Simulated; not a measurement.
# SrTeHSi, a composed functional: a self-consistent calculation at fixed positions

Program: an electronic-structure code (development build), plane waves with its own PAW datasets. The cell is a known structure type with other elements put in, at an estimated volume. It was generated, and needn't be a real material.

## Input

Lengths are in Å, energies in eV and positions fractional. Keys for the starting density, mixing and convergence are left out.

```yaml
crystal:
  lattice:
    - [2.232492, 3.866788, 0.0]
    - [-2.232492, 3.866788, 0.0]
    - [0.0, 0.0, 5.333225]
  atoms:
    - { symbol: Sr, position: [0.0, 0.0, 0.0] }
    - { symbol: Te, position: [0.6667, 0.6666, 0.5494] }
    - { symbol: H, position: [0.6667, 0.6666, 0.9031] }
    - { symbol: Si, position: [0.3333, 0.3334, 0.4444] }
kpoints:
  mp_grid: { grid: [5, 5, 4], shift: [0.0, 0.0, 0.0] }
magnetization:
  spin_polarized: false
scf:
  occupations: { method: fermi_dirac, width: 0.1295 }
  lower_state_search: "off"
hamiltonian:
  pseudopotentials: { kind: paw }
  xc: { exchange: r2scan, correlation: pbesol }
basis:
  ecutwfc: 500
```

## Result

- Free energy: -11222.8463 eV per cell, -2805.7116 eV per atom (its zero depends on the PAW datasets)
- Energy extrapolated to zero smearing: -11222.7886 eV per cell
- Valence electrons: 31
- k-points at the start of the run: 33
- Spin: not polarised

Electrons near each atom are the smooth valence density's integral over a sphere (radii in Å: Sr 1.40, Te 1.40, H 0.66, Si 1.40). The spheres may overlap, only waves up to 11 Å⁻¹ are summed, and the values aren't ionic charges.

| Atom | Electrons |
|---|---|
| Sr 1 | 7.97 |
| Te 2 | 14.24 |
| H 3 | 0.67 |
| Si 4 | 3.22 |

Long-wave Fourier components of the smooth valence density, as its integral over the cell times exp(-iG·r), in electrons:

| h k l | d, Å | Re | Im |
|---|---|---|---|
| 0 0 1 | 5.333 | -6.97 | 3.54 |
| 0 1 0 | 3.867 | -1.18 | 8.86 |
| 1 0 0 | 3.867 | -1.17 | 8.86 |
| 1 1 0 | 3.867 | -1.17 | -8.86 |
| 0 1 1 | 3.131 | 6.44 | -7.92 |
| 0 1 -1 | 3.131 | 12.9 | -5.02 |
| 1 0 1 | 3.131 | 6.44 | -7.92 |
| 1 0 -1 | 3.131 | 12.9 | -5.03 |
| 1 1 1 | 3.131 | 12.9 | 5.03 |
| 1 1 -1 | 3.131 | 6.44 | 7.92 |
| 0 0 2 | 2.667 | 11.5 | -4.08 |
| 1 2 0 | 2.232 | 10.7 | 0.00 |
| 1 -1 0 | 2.232 | 10.7 | 0.00 |
| 2 1 0 | 2.232 | 10.7 | 0.00 |

This state isn't known to be the ground state.
